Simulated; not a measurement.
# Os4Zn8, r2SCAN: a self-consistent calculation at fixed positions

Program: an electronic-structure code (development build), plane waves with its own PAW datasets. The cell is a known structure type with other elements put in, at an estimated volume. It was generated, and needn't be a real material.

## Input

Lengths are in Å, energies in eV and positions fractional. Keys for the starting density, mixing and convergence are left out.

```yaml
crystal:
  lattice:
    - [5.202633, 0.0, 0.0]
    - [0.0, 5.202633, 0.0]
    - [0.0, 0.0, 5.202633]
  atoms:
    - { symbol: Os, position: [0.0, 0.0, 0.0] }
    - { symbol: Os, position: [0.5, 0.0, 0.5] }
    - { symbol: Os, position: [0.5, 0.5, 0.0] }
    - { symbol: Os, position: [0.0, 0.5, 0.5] }
    - { symbol: Zn, position: [0.384, 0.384, 0.384] }
    - { symbol: Zn, position: [0.116, 0.616, 0.884] }
    - { symbol: Zn, position: [0.884, 0.116, 0.616] }
    - { symbol: Zn, position: [0.616, 0.884, 0.116] }
    - { symbol: Zn, position: [0.616, 0.616, 0.616] }
    - { symbol: Zn, position: [0.884, 0.384, 0.116] }
    - { symbol: Zn, position: [0.116, 0.884, 0.384] }
    - { symbol: Zn, position: [0.384, 0.116, 0.884] }
kpoints:
  mp_grid: { grid: [4, 4, 4], shift: [0.5, 0.5, 0.5] }
magnetization:
  spin_polarized: false
scf:
  occupations: { method: fermi_dirac }
  lower_state_search: "off"
hamiltonian:
  pseudopotentials: { kind: paw }
  xc: r2scan
basis:
  ecutwfc: 500
```

## Result

- Free energy: -72164.9864 eV per cell, -6013.7489 eV per atom (its zero depends on the PAW datasets)
- Energy extrapolated to zero smearing: -72164.8745 eV per cell
- Valence electrons: 160
- k-points at the start of the run: 4
- Spin: not polarised

Electrons near each atom are the smooth valence density's integral over a sphere (radii in Å: Os 1.40, Zn 1.40). The spheres may overlap, only waves up to 11 Å⁻¹ are summed, and the values aren't ionic charges.

| Atom | Electrons |
|---|---|
| Os 1 | 16.09 |
| Os 2 | 16.09 |
| Os 3 | 16.09 |
| Os 4 | 16.09 |
| Zn 5 | 12.90 |
| Zn 6 | 12.90 |
| Zn 7 | 12.90 |
| Zn 8 | 12.90 |
| Zn 9 | 12.90 |
| Zn 10 | 12.90 |
| Zn 11 | 12.90 |
| Zn 12 | 12.90 |

Long-wave Fourier components of the smooth valence density, as its integral over the cell times exp(-iG·r), in electrons:

| h k l | d, Å | Re | Im |
|---|---|---|---|
| 1 1 1 | 3.004 | 9.02 | 0.00 |
| 1 1 -1 | 3.004 | 9.02 | 0.00 |
| 1 -1 1 | 3.004 | 9.02 | 0.00 |
| 1 -1 -1 | 3.004 | 9.02 | 0.00 |
| 0 0 2 | 2.601 | 38.4 | 0.00 |
| 0 2 0 | 2.601 | 38.4 | 0.00 |
| 2 0 0 | 2.601 | 38.4 | 0.00 |
| 0 2 1 | 2.327 | 37.9 | 0.00 |
| 0 2 -1 | 2.327 | -37.9 | 0.00 |
| 1 0 2 | 2.327 | 37.9 | 0.00 |
| 1 0 -2 | 2.327 | -37.9 | 0.00 |
| 2 1 0 | 2.327 | 37.9 | 0.00 |
| 2 -1 0 | 2.327 | -37.9 | 0.00 |
| 1 1 2 | 2.124 | -26.3 | 0.00 |

This state isn't known to be the ground state.
